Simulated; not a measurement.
# SnCoS4Ru2, LDA: a self-consistent calculation at fixed positions

Program: an electronic-structure code (development build), plane waves with its own PAW datasets. The cell is a known structure type with other elements put in, then strained and with its atoms displaced. It was generated, and needn't be a real material.

## Input

Lengths are in Å, energies in eV and positions fractional. Keys for the starting density, mixing and convergence are left out.

```yaml
crystal:
  lattice:
    - [-0.014814, 5.295188, -0.023432]
    - [5.458864, -0.014814, -0.049194]
    - [2.771209, 2.663615, -5.701722]
  atoms:
    - { symbol: Sn, position: [0.527999, 0.518183, 0.988938] }
    - { symbol: Co, position: [0.015508, 0.990913, 0.013965] }
    - { symbol: S, position: [0.364225, 0.413054, 0.745292] }
    - { symbol: S, position: [0.645205, 0.126657, 0.218053] }
    - { symbol: S, position: [0.906221, 0.880301, 0.71622] }
    - { symbol: S, position: [0.081564, 0.625665, 0.266524] }
    - { symbol: Ru, position: [0.752638, 0.244054, 0.486059] }
    - { symbol: Ru, position: [0.292182, 0.744177, 0.491359] }
kpoints:
  mp_grid: { grid: [4, 4, 3], shift: [0.0, 0.0, 0.5] }
magnetization:
  spin_polarized: true
  magnetic_field: 330.08
scf:
  occupations: { method: fermi_dirac }
hamiltonian:
  pseudopotentials: { kind: paw }
  xc: lda
basis:
  ecutwfc: 420
```

## Result

- Free energy: -25935.5681 eV per cell, -3241.9460 eV per atom (its zero depends on the PAW datasets)
- Energy extrapolated to zero smearing: -25935.4477 eV per cell
- Valence electrons: 87
- k-points at the start of the run: 26
- Spin: collinear
- Total spin moment of the cell: about 1.9 μB

Electrons near each atom are the smooth valence density's integral over a sphere (radii in Å: Sn 1.40, Co 1.39, S 1.32, Ru 1.40). The spheres may overlap, only waves up to 11 Å⁻¹ are summed, and the values aren't ionic charges. The spin moments are the program's own, from other spheres that don't overlap.

| Atom | Electrons | Spin moment, μB |
|---|---|---|
| Sn 1 | 12.51 | 0.01 |
| Co 2 | 16.56 | 1.47 |
| S 3 | 5.64 | 0.02 |
| S 4 | 5.57 | 0.03 |
| S 5 | 5.48 | 0.03 |
| S 6 | 5.51 | 0.02 |
| Ru 7 | 15.10 | 0.10 |
| Ru 8 | 15.35 | 0.07 |

Long-wave Fourier components of the smooth valence density, as its integral over the cell times exp(-iG·r), in electrons:

| h k l | d, Å | Re | Im |
|---|---|---|---|
| 0 0 1 | 5.665 | -1.09 | -2.48 |
| 0 1 1 | 4.952 | 3.29 | -2.08 |
| 0 1 0 | 4.883 | 3.49 | 2.79 |
| 1 0 1 | 4.813 | 8.01 | -1.84 |
| 1 0 0 | 4.781 | 2.85 | 1.34 |
| 1 -1 0 | 3.811 | 0.84 | 1.29 |
| 1 1 1 | 3.790 | 0.40 | -1.73 |
| 1 1 2 | 3.177 | 42.0 | -14.4 |
| 1 -1 -1 | 3.171 | 40.6 | -17.5 |
| 1 -1 1 | 3.153 | 38.9 | 5.76 |
| 0 1 2 | 3.132 | 5.22 | -3.83 |
| 1 1 0 | 3.123 | 41.2 | 5.80 |
| 1 0 2 | 3.087 | 1.39 | -2.87 |
| 0 1 -1 | 3.080 | 5.50 | 2.78 |

This state isn't known to be the ground state.
